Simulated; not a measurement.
# P3Te3Ca3, a composed functional: a self-consistent calculation at fixed positions

Program: an electronic-structure code (development build), plane waves with its own PAW datasets. The cell is a known structure type with other elements put in, at an estimated volume. It was generated, and needn't be a real material.

## Input

Lengths are in Å, energies in eV and positions fractional. Keys for the starting density, mixing and convergence are left out.

```yaml
crystal:
  lattice:
    - [7.511275, 0.0, 0.0]
    - [-3.755637, 6.504956, 0.0]
    - [0.0, 0.0, 4.450257]
  atoms:
    - { symbol: P, position: [0.3333, 0.6667, 0.0] }
    - { symbol: P, position: [0.6667, 0.3333, 0.0] }
    - { symbol: Te, position: [0.2505, 0.0, 0.0] }
    - { symbol: Te, position: [0.7495, 0.7495, 0.0] }
    - { symbol: Te, position: [0.0, 0.2505, 0.0] }
    - { symbol: Ca, position: [0.5871, 0.0, 0.5] }
    - { symbol: Ca, position: [0.4129, 0.4129, 0.5] }
    - { symbol: Ca, position: [0.0, 0.5871, 0.5] }
    - { symbol: P, position: [0.0, 0.0, 0.5] }
kpoints:
  mp_grid: { grid: [2, 2, 2], shift: [0, 0, 0] }
magnetization:
  spin_polarized: false
scf:
  occupations: { method: fermi_dirac }
hamiltonian:
  pseudopotentials: { kind: paw }
  xc:
    exchange: pbe
    correlation: pbe
    exx: { coeff: 0.219, omega: 0.154 }
basis:
  ecutwfc: 420
```

## Result

The hybrid ran on the mesh above. Its free energy and density were then corrected to a 3×3×4 mesh, by adding the change that a PBE run showed between the two meshes.

- Free energy: -28675.1097 eV per cell, -3186.1233 eV per atom (its zero depends on the PAW datasets)
- Valence electrons: 93
- k-points at the start of the run: 6
- Spin: not polarised

Electrons near each atom are the smooth valence density's integral over a sphere (radii in Å: P 1.39, Te 1.40, Ca 1.40). The spheres may overlap, only waves up to 11 Å⁻¹ are summed, and the values aren't ionic charges.

| Atom | Electrons |
|---|---|
| P 1 | 4.34 |
| P 2 | 4.34 |
| Te 3 | 14.08 |
| Te 4 | 14.08 |
| Te 5 | 14.08 |
| Ca 6 | 8.38 |
| Ca 7 | 8.38 |
| Ca 8 | 8.38 |
| P 9 | 4.33 |

Long-wave Fourier components of the smooth valence density, as its integral over the cell times exp(-iG·r), in electrons:

| h k l | d, Å | Re | Im |
|---|---|---|---|
| 0 1 0 | 6.505 | 7.90 | 0.00 |
| 1 0 0 | 6.505 | 7.90 | 0.00 |
| 1 -1 0 | 6.505 | 7.89 | 0.00 |
| 0 0 1 | 4.450 | 18.1 | 0.00 |
| 1 1 0 | 3.756 | -11.5 | -9.57 |
| 1 -2 0 | 3.756 | -11.5 | -9.57 |
| 2 -1 0 | 3.756 | -11.5 | 9.57 |
| 0 1 1 | 3.673 | 10.2 | 0.00 |
| 0 1 -1 | 3.673 | 10.2 | 0.00 |
| 1 0 1 | 3.673 | 10.2 | 0.00 |
| 1 0 -1 | 3.673 | 10.2 | 0.00 |
| 1 -1 1 | 3.673 | 10.3 | 0.00 |
| 1 -1 -1 | 3.673 | 10.3 | 0.00 |
| 0 2 0 | 3.252 | 1.25 | 0.00 |

This state isn't known to be the ground state.
